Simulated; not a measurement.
# F6Rb2Th, PBE: a self-consistent calculation at fixed positions

Program: an electronic-structure code (development build), plane waves with its own PAW datasets. The cell is disordered. It was generated, and needn't be a real material.

## Input

Lengths are in Å, energies in eV and positions fractional. Keys for the starting density, mixing and convergence are left out.

```yaml
crystal:
  lattice:
    - [4.686867, -0.409732, 0.392843]
    - [0.839218, 5.482764, 0.142667]
    - [-1.363886, -0.552061, 6.582214]
  atoms:
    - { symbol: F, position: [0.054367, 0.983533, 0.139595] }
    - { symbol: F, position: [0.982674, 0.737115, 0.404432] }
    - { symbol: F, position: [0.513713, 0.949317, 0.114723] }
    - { symbol: Rb, position: [0.350006, 0.421138, 0.072182] }
    - { symbol: Rb, position: [0.784989, 0.78464, 0.791719] }
    - { symbol: F, position: [0.395649, 0.373971, 0.590758] }
    - { symbol: F, position: [0.478075, 0.600278, 0.457667] }
    - { symbol: F, position: [0.292579, 0.902449, 0.367005] }
    - { symbol: Th, position: [0.889856, 0.234776, 0.458667] }
kpoints:
  mp_grid: { grid: [4, 3, 3], shift: [0.5, 0.0, 0.0] }
magnetization:
  spin_polarized: false
scf:
  occupations: { method: fermi_dirac }
  lower_state_search: "off"
hamiltonian:
  pseudopotentials: { kind: paw }
  xc: pbe
basis:
  ecutwfc: 420
```

## Result

- Free energy: -24615.3505 eV per cell, -2735.0389 eV per atom (its zero depends on the PAW datasets)
- Energy extrapolated to zero smearing: -24615.2613 eV per cell
- Valence electrons: 72
- k-points at the start of the run: 18
- Spin: not polarised

Electrons near each atom are the smooth valence density's integral over a sphere (radii in Å: F 0.96, Rb 1.40, Th 1.40). The spheres may overlap, only waves up to 11 Å⁻¹ are summed, and the values aren't ionic charges.

| Atom | Electrons |
|---|---|
| F 1 | 6.63 |
| F 2 | 6.64 |
| F 3 | 6.64 |
| Rb 4 | 7.48 |
| Rb 5 | 7.49 |
| F 6 | 6.69 |
| F 7 | 6.68 |
| F 8 | 6.61 |
| Th 9 | 8.28 |

Long-wave Fourier components of the smooth valence density, as its integral over the cell times exp(-iG·r), in electrons:

| h k l | d, Å | Re | Im |
|---|---|---|---|
| 0 0 1 | 6.681 | -12.9 | -15.2 |
| 0 1 0 | 5.519 | 4.25 | 7.99 |
| 1 0 0 | 4.683 | -4.18 | -6.33 |
| 0 1 -1 | 4.431 | 6.38 | 9.77 |
| 0 1 1 | 4.098 | 12.7 | -10.7 |
| 1 0 -1 | 4.044 | 7.65 | 2.33 |
| 1 1 0 | 3.676 | 6.38 | 4.15 |
| 1 0 1 | 3.655 | -10.5 | -1.62 |
| 1 -1 0 | 3.474 | 12.4 | -0.37 |
| 1 1 -1 | 3.426 | -3.03 | 10.9 |
| 0 0 2 | 3.340 | 11.6 | -1.86 |
| 1 -1 -1 | 3.120 | 3.44 | -4.99 |
| 1 1 1 | 3.049 | -16.3 | -4.71 |
| 1 -1 1 | 3.046 | -2.64 | 10.1 |

This state isn't known to be the ground state.
